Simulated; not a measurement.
# Sn8Ru2Li2Ga, PBE: a self-consistent calculation at fixed positions

Program: an electronic-structure code (development build), plane waves with its own PAW datasets. The cell is a crystal's, with a point defect. It was generated, and needn't be a real material.

## Input

Lengths are in Å, energies in eV and positions fractional. Keys for the starting density, mixing and convergence are left out.

```yaml
crystal:
  lattice:
    - [0.015838, 6.954782, 0.115433]
    - [6.893439, 0.015838, -0.189232]
    - [3.614135, 3.388015, -5.894875]
  atoms:
    - { symbol: Sn, position: [0.702393, 0.521618, 0.273565] }
    - { symbol: Sn, position: [0.51858, 0.018432, 0.276442] }
    - { symbol: Sn, position: [0.0148, 0.198809, 0.287158] }
    - { symbol: Sn, position: [0.202745, 0.694354, 0.278434] }
    - { symbol: Sn, position: [0.800664, 0.295225, 0.72249] }
    - { symbol: Sn, position: [0.983741, 0.795127, 0.721455] }
    - { symbol: Sn, position: [0.486247, 0.981812, 0.706237] }
    - { symbol: Sn, position: [0.286803, 0.475428, 0.721555] }
    - { symbol: Ru, position: [0.258067, 0.261236, 0.494545] }
    - { symbol: Ru, position: [0.765063, 0.766107, 0.493159] }
    - { symbol: Li, position: [0.002745, 0.004191, 0.992309] }
    - { symbol: Li, position: [0.482159, 0.499957, 0.009647] }
    - { symbol: Ga, position: [0.617121, 0.895074, 0.993634] }
kpoints:
  mp_grid: { grid: [3, 3, 3], shift: [0.0, 0.5, 0.5] }
magnetization:
  spin_polarized: false
scf:
  occupations: { method: fermi_dirac }
  lower_state_search: "off"
hamiltonian:
  pseudopotentials: { kind: paw }
  xc: pbe
basis:
  ecutwfc: 420
```

## Result

- Free energy: -64143.7277 eV per cell, -4934.1329 eV per atom (its zero depends on the PAW datasets)
- Energy extrapolated to zero smearing: -64143.6397 eV per cell
- Valence electrons: 163
- k-points at the start of the run: 14
- Spin: not polarised

Electrons near each atom are the smooth valence density's integral over a sphere (radii in Å: Sn 1.40, Ru 1.40, Li 1.40, Ga 1.40). The spheres may overlap, only waves up to 11 Å⁻¹ are summed, and the values aren't ionic charges.

| Atom | Electrons |
|---|---|
| Sn 1 | 12.24 |
| Sn 2 | 12.30 |
| Sn 3 | 12.21 |
| Sn 4 | 12.31 |
| Sn 5 | 12.34 |
| Sn 6 | 12.23 |
| Sn 7 | 12.31 |
| Sn 8 | 12.17 |
| Ru 9 | 15.02 |
| Ru 10 | 14.97 |
| Li 11 | 2.71 |
| Li 12 | 2.70 |
| Ga 13 | 12.55 |

Long-wave Fourier components of the smooth valence density, as its integral over the cell times exp(-iG·r), in electrons:

| h k l | d, Å | Re | Im |
|---|---|---|---|
| 0 1 1 | 6.081 | 7.88 | 8.40 |
| 1 0 0 | 6.066 | -7.02 | 7.64 |
| 1 0 1 | 5.890 | -8.92 | 9.35 |
| 0 0 1 | 5.849 | -29.3 | -0.85 |
| 0 1 0 | 5.797 | 9.32 | 6.66 |
| 1 1 1 | 4.907 | -5.55 | -3.29 |
| 1 -1 0 | 4.878 | 2.26 | 12.9 |
| 1 -1 -1 | 3.866 | -15.6 | 10.5 |
| 1 1 2 | 3.788 | -24.5 | 3.25 |
| 1 1 0 | 3.731 | -25.6 | 5.41 |
| 1 -1 1 | 3.636 | -16.0 | 7.43 |
| 2 0 1 | 3.476 | -1.80 | -12.1 |
| 0 1 2 | 3.476 | 9.61 | 5.85 |
| 1 0 -1 | 3.450 | -7.77 | 5.76 |

This state isn't known to be the ground state.
